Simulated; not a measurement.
# Rh4Th2, PBE: a self-consistent calculation at fixed positions

Program: an electronic-structure code (development build), plane waves with its own PAW datasets. The cell is a known structure type with other elements put in, at an estimated volume. It was generated, and needn't be a real material.

## Input

Lengths are in Å, energies in eV and positions fractional. Keys for the starting density, mixing and convergence are left out.

```yaml
crystal:
  lattice:
    - [0.0, 3.836013, 3.836013]
    - [3.836013, 0.0, 3.836013]
    - [3.836013, 3.836013, 0.0]
  atoms:
    - { symbol: Rh, position: [0.625, 0.625, 0.625] }
    - { symbol: Rh, position: [0.125, 0.625, 0.625] }
    - { symbol: Rh, position: [0.625, 0.625, 0.125] }
    - { symbol: Rh, position: [0.625, 0.125, 0.625] }
    - { symbol: Th, position: [0.0, 0.0, 0.0] }
    - { symbol: Th, position: [0.25, 0.25, 0.25] }
kpoints:
  mp_grid: { grid: [4, 4, 4], shift: [0.0, 0.0, 0.0] }
magnetization:
  spin_polarized: false
scf:
  occupations: { method: fermi_dirac }
  lower_state_search: "off"
hamiltonian:
  pseudopotentials: { kind: paw }
  xc: pbe
basis:
  ecutwfc: 420
```

## Result

- Free energy: -52083.4752 eV per cell, -8680.5792 eV per atom (its zero depends on the PAW datasets)
- Energy extrapolated to zero smearing: -52083.3822 eV per cell
- Valence electrons: 92
- k-points at the start of the run: 8
- Spin: not polarised

Electrons near each atom are the smooth valence density's integral over a sphere (radii in Å: Rh 1.40, Th 1.40). The spheres may overlap, only waves up to 11 Å⁻¹ are summed, and the values aren't ionic charges.

| Atom | Electrons |
|---|---|
| Rh 1 | 16.37 |
| Rh 2 | 16.37 |
| Rh 3 | 16.37 |
| Rh 4 | 16.37 |
| Th 5 | 8.67 |
| Th 6 | 8.67 |

Long-wave Fourier components of the smooth valence density, as the integral over the cell of the density times exp(-iG·r), in electrons:

| h k l | d, Å | Re | Im |
|---|---|---|---|
| 0 0 1 | 4.429 | -12.4 | 12.4 |
| 0 1 0 | 4.429 | -12.4 | 12.4 |
| 1 0 0 | 4.429 | -12.4 | 12.4 |
| 1 1 1 | 4.429 | -12.4 | -12.4 |
| 0 1 -1 | 2.712 | 5.94 | 0.00 |
| 1 0 -1 | 2.712 | 5.94 | 0.00 |
| 1 1 2 | 2.712 | 5.94 | 0.00 |
| 1 2 1 | 2.712 | 5.94 | 0.00 |
| 1 -1 0 | 2.712 | 5.94 | 0.00 |
| 2 1 1 | 2.712 | 5.94 | 0.00 |
| 0 1 2 | 2.313 | 13.5 | 13.5 |
| 0 2 1 | 2.313 | 13.5 | 13.5 |
| 1 0 2 | 2.313 | 13.5 | 13.5 |
| 1 1 -1 | 2.313 | 13.5 | -13.5 |

This state isn't known to be the ground state.
